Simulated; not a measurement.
# Pb7K4Au, r2SCAN with spin-orbit coupling: a self-consistent calculation at fixed positions

Program: an electronic-structure code (development build), plane waves with its own PAW datasets. The cell is a crystal's, with a point defect. It was generated, and needn't be a real material.

## Input

Lengths are in Å, energies in eV and positions fractional. Keys for the starting density, mixing and convergence are left out.

```yaml
crystal:
  lattice:
    - [6.548131, -0.007178, 0.03399]
    - [-3.280282, 5.637117, 0.016104]
    - [0.054915, 0.061747, 10.537294]
  atoms:
    - { symbol: Pb, position: [0.789226, 0.658275, 0.282596] }
    - { symbol: Pb, position: [0.129324, 0.848184, 0.778763] }
    - { symbol: Pb, position: [0.333546, 0.148192, 0.235664] }
    - { symbol: Pb, position: [0.190707, 0.363459, 0.756199] }
    - { symbol: Pb, position: [0.858549, 0.197875, 0.285024] }
    - { symbol: Pb, position: [0.688127, 0.887554, 0.757599] }
    - { symbol: K, position: [0.33948, 0.655936, 0.043243] }
    - { symbol: K, position: [0.691201, 0.314054, 0.572198] }
    - { symbol: K, position: [0.320087, 0.666654, 0.447994] }
    - { symbol: K, position: [0.706175, 0.392202, 0.942229] }
    - { symbol: Au, position: [0.022079, 0.016341, 0.996117] }
    - { symbol: Pb, position: [0.977072, 0.975186, 0.494102] }
kpoints:
  mp_grid: { grid: [3, 3, 2], shift: [0.5, 0.5, 0.0] }
magnetization:
  noncollinear: true
  spin_orbit: true
scf:
  occupations: { method: gaussian, width: 0.0215 }
hamiltonian:
  pseudopotentials: { kind: paw_fr }
  xc: r2scan
basis:
  ecutwfc: 500
```

## Result

- Free energy: -102521.0633 eV per cell, -8543.4219 eV per atom (its zero depends on the PAW datasets)
- Energy extrapolated to zero smearing: -102521.0628 eV per cell
- Valence electrons: 153
- k-points at the start of the run: 10
- Spin: spinor wavefunctions, with every site's spin moment under 0.01 μB

Electrons near each atom are the smooth valence density's integral over a sphere (radii in Å: Pb 1.40, K 1.40, Au 1.40). The spheres may overlap, only waves up to 11 Å⁻¹ are summed, and the values aren't ionic charges.

| Atom | Electrons |
|---|---|
| Pb 1 | 12.11 |
| Pb 2 | 12.11 |
| Pb 3 | 12.05 |
| Pb 4 | 12.08 |
| Pb 5 | 12.09 |
| Pb 6 | 12.11 |
| K 7 | 7.84 |
| K 8 | 7.86 |
| K 9 | 7.85 |
| K 10 | 7.84 |
| Au 11 | 17.76 |
| Pb 12 | 12.15 |

Long-wave Fourier components of the smooth valence density, as its integral over the cell times exp(-iG·r), in electrons:

| h k l | d, Å | Re | Im |
|---|---|---|---|
| 0 0 1 | 10.536 | 4.63 | 2.09 |
| 1 -1 0 | 5.667 | 25.9 | 0.73 |
| 1 0 0 | 5.656 | 28.1 | 2.13 |
| 0 1 0 | 5.633 | 23.7 | -1.15 |
| 0 0 2 | 5.268 | -15.4 | 14.4 |
| 1 0 1 | 5.014 | 11.8 | -5.77 |
| 1 -1 1 | 4.997 | -2.39 | -4.33 |
| 0 1 1 | 4.992 | -5.22 | 1.75 |
| 1 -1 -1 | 4.984 | 18.5 | -3.08 |
| 1 0 -1 | 4.952 | -4.88 | -12.6 |
| 0 1 -1 | 4.944 | 13.7 | -2.81 |
| 1 0 2 | 3.884 | 2.62 | 6.52 |
| 0 1 2 | 3.870 | -2.40 | 4.59 |
| 1 -1 2 | 3.864 | 3.55 | 2.42 |

This state isn't known to be the ground state.
